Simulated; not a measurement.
# Ni2O2Cl2, a composed functional: a self-consistent calculation at fixed positions

Program: an electronic-structure code (development build), plane waves with its own PAW datasets. The cell is a known structure type with other elements put in, at an estimated volume. It was generated, and needn't be a real material.

## Input

Lengths are in Å, energies in eV and positions fractional. Keys for the starting density, mixing and convergence are left out.

```yaml
crystal:
  lattice:
    - [3.73636888, 0.0, 0.0]
    - [0.0, 7.9211009, 0.0]
    - [0.0, 0.0, 3.28800473]
  atoms:
    - { symbol: Ni, position: [0.0, 0.097, 0.5], spin: 2.0 }
    - { symbol: Ni, position: [0.5, 0.903, 0.0], spin: 2.0 }
    - { symbol: O, position: [0.0, 0.917, 0.0] }
    - { symbol: O, position: [0.5, 0.083, 0.5] }
    - { symbol: Cl, position: [0.0, 0.305, 0.0] }
    - { symbol: Cl, position: [0.5, 0.695, 0.5] }
kpoints:
  mp_grid: { grid: [5, 3, 6], shift: [0, 0, 0] }
magnetization:
  spin_polarized: true
scf:
  occupations: { method: fermi_dirac }
hamiltonian:
  pseudopotentials: { kind: paw }
  xc:
    exchange: pbe
    correlation: pbe
    exx: { coeff: 0.155, omega: 0.332 }
basis:
  ecutwfc: 420
```

## Result

- Free energy: -14969.6970 eV per cell, -2494.9495 eV per atom (its zero depends on the PAW datasets)
- Energy extrapolated to zero smearing: -14969.6561 eV per cell
- Valence electrons: 62
- k-points at the start of the run: 24
- Spin: collinear
- Total spin moment of the cell: about 2.0 μB

Electrons near each atom are the smooth valence density's integral over a sphere (radii in Å: Ni 1.38, O 0.95, Cl 1.28). The spheres may overlap, only waves up to 11 Å⁻¹ are summed, and the values aren't ionic charges. The spin moments are the program's own, from other spheres that don't overlap.

| Atom | Electrons | Spin moment, μB |
|---|---|---|
| Ni 1 | 17.93 | 1.02 |
| Ni 2 | 17.93 | 1.02 |
| O 3 | 5.64 | -0.07 |
| O 4 | 5.64 | -0.07 |
| Cl 5 | 6.16 | 0.00 |
| Cl 6 | 6.16 | 0.00 |

Long-wave Fourier components of the smooth valence density, as its integral over the cell times exp(-iG·r), in electrons:

| h k l | d, Å | Re | Im |
|---|---|---|---|
| 0 1 0 | 7.921 | 33.6 | 0.00 |
| 0 2 0 | 3.961 | 8.03 | 0.00 |
| 1 1 0 | 3.379 | 0.00 | -18.9 |
| 1 -1 0 | 3.379 | 0.00 | 18.9 |
| 0 1 1 | 3.037 | 0.00 | 13.1 |
| 0 1 -1 | 3.037 | 0.00 | 13.1 |
| 1 2 0 | 2.718 | 0.00 | -13.2 |
| 1 -2 0 | 2.718 | 0.00 | 13.2 |
| 0 3 0 | 2.640 | -1.54 | 0.00 |
| 0 2 1 | 2.530 | 0.00 | 33.0 |
| 0 2 -1 | 2.530 | 0.00 | 33.0 |
| 1 0 1 | 2.468 | -11.7 | 0.00 |
| 1 0 -1 | 2.468 | -11.7 | 0.00 |
| 1 1 1 | 2.357 | -14.4 | 0.00 |

This state isn't known to be the ground state.
